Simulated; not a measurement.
# TmS2Rb, PBE with spin-orbit coupling: a self-consistent calculation at fixed positions

Program: an electronic-structure code (development build), plane waves with its own PAW datasets. The cell matches entry 4030788 of the Crystallography Open Database, at 1.013 times its volume per atom.

## Input

Lengths are in Å, energies in eV and positions fractional. Keys for the starting density, mixing and convergence are left out.

```yaml
crystal:
  lattice:
    - [2.018763, 3.496597, 0.0]
    - [-2.018763, 3.496597, 0.0]
    - [-2.018763, 1.165529, 7.645858]
  atoms:
    - { symbol: Tm, position: [0.5, 0.0, 0.5], spin: 2, spin_axis: [0.62555, -0.30091, 0.71982] }
    - { symbol: S, position: [0.2305, 0.539, 0.6915] }
    - { symbol: S, position: [0.7695, 0.461, 0.3085] }
    - { symbol: Rb, position: [0.0, 0.0, 0.0] }
kpoints:
  mp_grid: { grid: [5, 5, 3], shift: [0.0, 0.0, 0.0] }
magnetization:
  noncollinear: true
  spin_orbit: true
scf:
  occupations: { method: gaussian, width: 0.0408 }
hamiltonian:
  pseudopotentials: { kind: paw_fr }
  xc: pbe
basis:
  ecutwfc: 420
```

## Result

- Free energy: -18005.5080 eV per cell, -4501.3770 eV per atom (its zero depends on the PAW datasets)
- Energy extrapolated to zero smearing: -18005.5062 eV per cell
- Valence electrons: 44
- k-points at the start of the run: 38
- Spin: spinor wavefunctions
- Total spin moment of the cell: about (0.6, 0.4, 1.2) μB

Electrons near each atom are the smooth valence density's integral over a sphere (radii in Å: Tm 1.40, S 1.32, Rb 1.40). The spheres may overlap, only waves up to 11 Å⁻¹ are summed, and the values aren't ionic charges. The spin moments are the program's own, under a smooth weight round each atom that overlaps its neighbours', so an atom can show some of a neighbour's spin and they needn't add up to the total.

| Atom | Electrons | Spin moment (x, y, z), μB |
|---|---|---|
| Tm 1 | 20.71 | 0.55, 0.33, 1.01 |
| S 2 | 5.35 | 0.03, 0.01, 0.05 |
| S 3 | 5.35 | 0.03, 0.01, 0.05 |
| Rb 4 | 7.51 | 0.00, 0.00, 0.00 |

Long-wave Fourier components of the smooth valence density, as its integral over the cell times exp(-iG·r), in electrons:

| h k l | d, Å | Re | Im |
|---|---|---|---|
| 0 0 1 | 7.646 | -17.4 | 0.00 |
| 0 0 2 | 3.823 | 17.4 | 0.00 |
| 0 1 1 | 3.457 | -11.1 | 0.00 |
| 1 0 0 | 3.457 | -11.1 | 0.00 |
| 1 1 0 | 3.457 | -11.1 | 0.00 |
| 0 1 0 | 3.345 | 15.1 | 0.00 |
| 1 0 -1 | 3.345 | 15.1 | 0.00 |
| 1 1 1 | 3.345 | 15.1 | 0.00 |
| 0 1 2 | 2.985 | 24.5 | 0.00 |
| 1 0 1 | 2.985 | 24.5 | 0.00 |
| 1 1 -1 | 2.985 | 24.5 | 0.00 |
| 1 0 -2 | 2.781 | -8.54 | 0.00 |
| 0 1 -1 | 2.781 | -8.54 | 0.00 |
| 1 1 2 | 2.781 | -8.54 | 0.00 |

This state isn't known to be the ground state. An open f shell has many self-consistent states, and a run often ends in a higher one.
